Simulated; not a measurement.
# CsHo2NiO5, PBE: a self-consistent calculation at fixed positions

Program: an electronic-structure code (development build), plane waves with its own PAW datasets. The cell is a known structure type with other elements put in, at an estimated volume. It was generated, and needn't be a real material.

## Input

Lengths are in Å, energies in eV and positions fractional. Keys for the starting density, mixing and convergence are left out.

```yaml
crystal:
  lattice:
    - [0.0, 5.9018903, 0.0]
    - [3.85843922, 0.0, 0.0]
    - [1.92921961, 2.95094465, -5.81420569]
  atoms:
    - { symbol: Cs, position: [0.0, 0.0, 0.0] }
    - { symbol: Ho, position: [0.7032, 0.2032, 0.5936], spin: 4.0 }
    - { symbol: Ho, position: [0.2968, 0.7968, 0.4064], spin: 4.0 }
    - { symbol: Ni, position: [0.5, 0.5, 0.0], spin: -2.0 }
    - { symbol: O, position: [0.112, 0.352, 0.296] }
    - { symbol: O, position: [0.592, 0.352, 0.296] }
    - { symbol: O, position: [0.888, 0.648, 0.704] }
    - { symbol: O, position: [0.408, 0.648, 0.704] }
    - { symbol: O, position: [0.5, 0.0, 0.0] }
kpoints:
  mp_grid: { grid: [4, 5, 3], shift: [0.5, 0.5, 0.0] }
magnetization:
  spin_polarized: true
scf:
  occupations: { method: fermi_dirac, width: 0.1007 }
hamiltonian:
  pseudopotentials: { kind: paw }
  xc: pbe
total_charge: -1
basis:
  ecutwfc: 420
```

## Result

- Free energy: -36982.3508 eV per cell, -4109.1501 eV per atom (its zero depends on the PAW datasets)
- Energy extrapolated to zero smearing: -36982.2981 eV per cell
- Valence electrons: 100
- k-points at the start of the run: 30 (the crystal's symmetry wasn't imposed)
- Spin: collinear
- Total spin moment of the cell: about 6.0 μB

Electrons near each atom are the smooth valence density's integral over a sphere (radii in Å: Cs 1.40, Ho 1.40, Ni 1.38, O 0.95). The spheres may overlap, only waves up to 11 Å⁻¹ are summed, and the values aren't ionic charges. The spin moments are the program's own, from other spheres that don't overlap.

| Atom | Electrons | Spin moment, μB |
|---|---|---|
| Cs 1 | 6.81 | 0.00 |
| Ho 2 | 18.93 | 3.77 |
| Ho 3 | 18.93 | 3.77 |
| Ni 4 | 17.77 | -1.33 |
| O 5 | 5.64 | -0.05 |
| O 6 | 5.64 | -0.05 |
| O 7 | 5.64 | -0.05 |
| O 8 | 5.64 | -0.05 |
| O 9 | 5.75 | -0.04 |

Long-wave Fourier components of the smooth valence density, as its integral over the cell times exp(-iG·r), in electrons:

| h k l | d, Å | Re | Im |
|---|---|---|---|
| 0 0 1 | 5.814 | -7.93 | 0.00 |
| 1 0 0 | 5.263 | -26.6 | 0.00 |
| 1 0 1 | 5.263 | -26.6 | 0.00 |
| 0 1 0 | 3.662 | -8.67 | 0.00 |
| 0 1 1 | 3.662 | -8.67 | 0.00 |
| 1 0 -1 | 3.240 | 7.88 | 0.00 |
| 1 0 2 | 3.240 | 7.88 | 0.00 |
| 1 1 1 | 3.229 | -14.6 | 0.00 |
| 1 -1 0 | 3.229 | -14.6 | 0.00 |
| 2 0 1 | 2.951 | 29.5 | 0.00 |
| 0 0 2 | 2.907 | 15.8 | 0.00 |
| 1 1 0 | 2.823 | 32.6 | 0.00 |
| 1 -1 -1 | 2.823 | 32.6 | 0.00 |
| 1 1 2 | 2.823 | 32.6 | 0.00 |

This state isn't known to be the ground state. An open f shell has many self-consistent states, and a run often ends in a higher one.
